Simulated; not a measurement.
# Pb2Tl4Zr2S8, r2SCAN: a self-consistent calculation at fixed positions

Program: an electronic-structure code (development build), plane waves with its own PAW datasets. The cell is strained, with displaced atoms. It was generated, and needn't be a real material.

## Input

Lengths are in Å, energies in eV and positions fractional. Keys for the starting density, mixing and convergence are left out.

```yaml
crystal:
  lattice:
    - [-0.130016, 8.118212, 0.14341]
    - [7.61735, -4.181421, -0.09011]
    - [2.173508, -0.146343, -6.120751]
  atoms:
    - { symbol: Pb, position: [0.619552, 0.993861, 0.766609] }
    - { symbol: Pb, position: [0.368257, 4.0e-06, 0.257178] }
    - { symbol: Tl, position: [0.621784, 0.500972, 0.776088] }
    - { symbol: Tl, position: [0.139207, 0.500853, 0.742694] }
    - { symbol: Tl, position: [0.366556, 0.494356, 0.228333] }
    - { symbol: Tl, position: [0.861828, 0.504386, 0.268486] }
    - { symbol: Zr, position: [0.135211, 0.006986, 0.740411] }
    - { symbol: Zr, position: [0.87651, 0.991202, 0.250308] }
    - { symbol: S, position: [0.201202, 0.182457, 0.98912] }
    - { symbol: S, position: [0.002749, 0.803718, 0.477272] }
    - { symbol: S, position: [0.80355, 0.801805, 0.995919] }
    - { symbol: S, position: [0.994954, 0.185962, 0.49543] }
    - { symbol: S, position: [0.445726, 0.211205, 0.544944] }
    - { symbol: S, position: [0.222217, 0.771216, 0.970882] }
    - { symbol: S, position: [0.555497, 0.781201, 0.458509] }
    - { symbol: S, position: [0.753898, 0.211202, 0.039593] }
kpoints:
  mp_grid: { grid: [3, 3, 3], shift: [0.5, 0.5, 0.0] }
magnetization:
  spin_polarized: false
scf:
  occupations: { method: fermi_dirac }
  lower_state_search: "off"
hamiltonian:
  pseudopotentials: { kind: paw }
  xc: r2scan
basis:
  ecutwfc: 500
```

## Result

- Free energy: -85328.3140 eV per cell, -5333.0196 eV per atom (its zero depends on the PAW datasets)
- Energy extrapolated to zero smearing: -85328.3138 eV per cell
- Valence electrons: 152
- k-points at the start of the run: 14
- Spin: not polarised

Electrons near each atom are the smooth valence density's integral over a sphere (radii in Å: Pb 1.40, Tl 1.40, Zr 1.40, S 1.32). The spheres may overlap, only waves up to 11 Å⁻¹ are summed, and the values aren't ionic charges.

| Atom | Electrons |
|---|---|
| Pb 1 | 11.90 |
| Pb 2 | 11.94 |
| Tl 3 | 11.21 |
| Tl 4 | 11.19 |
| Tl 5 | 11.21 |
| Tl 6 | 11.21 |
| Zr 7 | 10.16 |
| Zr 8 | 10.11 |
| S 9 | 5.51 |
| S 10 | 5.50 |
| S 11 | 5.46 |
| S 12 | 5.47 |
| S 13 | 5.46 |
| S 14 | 5.38 |
| S 15 | 5.40 |
| S 16 | 5.36 |

Long-wave Fourier components of the smooth valence density, as its integral over the cell times exp(-iG·r), in electrons:

| h k l | d, Å | Re | Im |
|---|---|---|---|
| 0 1 0 | 7.110 | 11.3 | 1.11 |
| 1 -1 0 | 7.102 | 4.91 | -1.77 |
| 1 0 0 | 6.991 | 0.71 | -1.61 |
| 0 0 1 | 6.112 | 1.73 | -0.66 |
| 0 1 1 | 5.673 | -0.07 | -0.10 |
| 1 -1 -1 | 5.170 | 0.81 | 1.50 |
| 1 0 1 | 4.943 | 0.61 | -1.19 |
| 1 0 -1 | 4.322 | -2.42 | 2.87 |
| 1 -1 1 | 4.234 | -3.30 | 0.77 |
| 1 -2 0 | 4.125 | -1.38 | -0.67 |
| 1 1 0 | 4.060 | -2.56 | 0.54 |
| 2 -1 0 | 4.056 | 0.86 | -0.38 |
| 1 -2 -1 | 4.053 | -1.61 | -0.07 |
| 0 1 -1 | 4.015 | -2.58 | 0.40 |

This state isn't known to be the ground state.
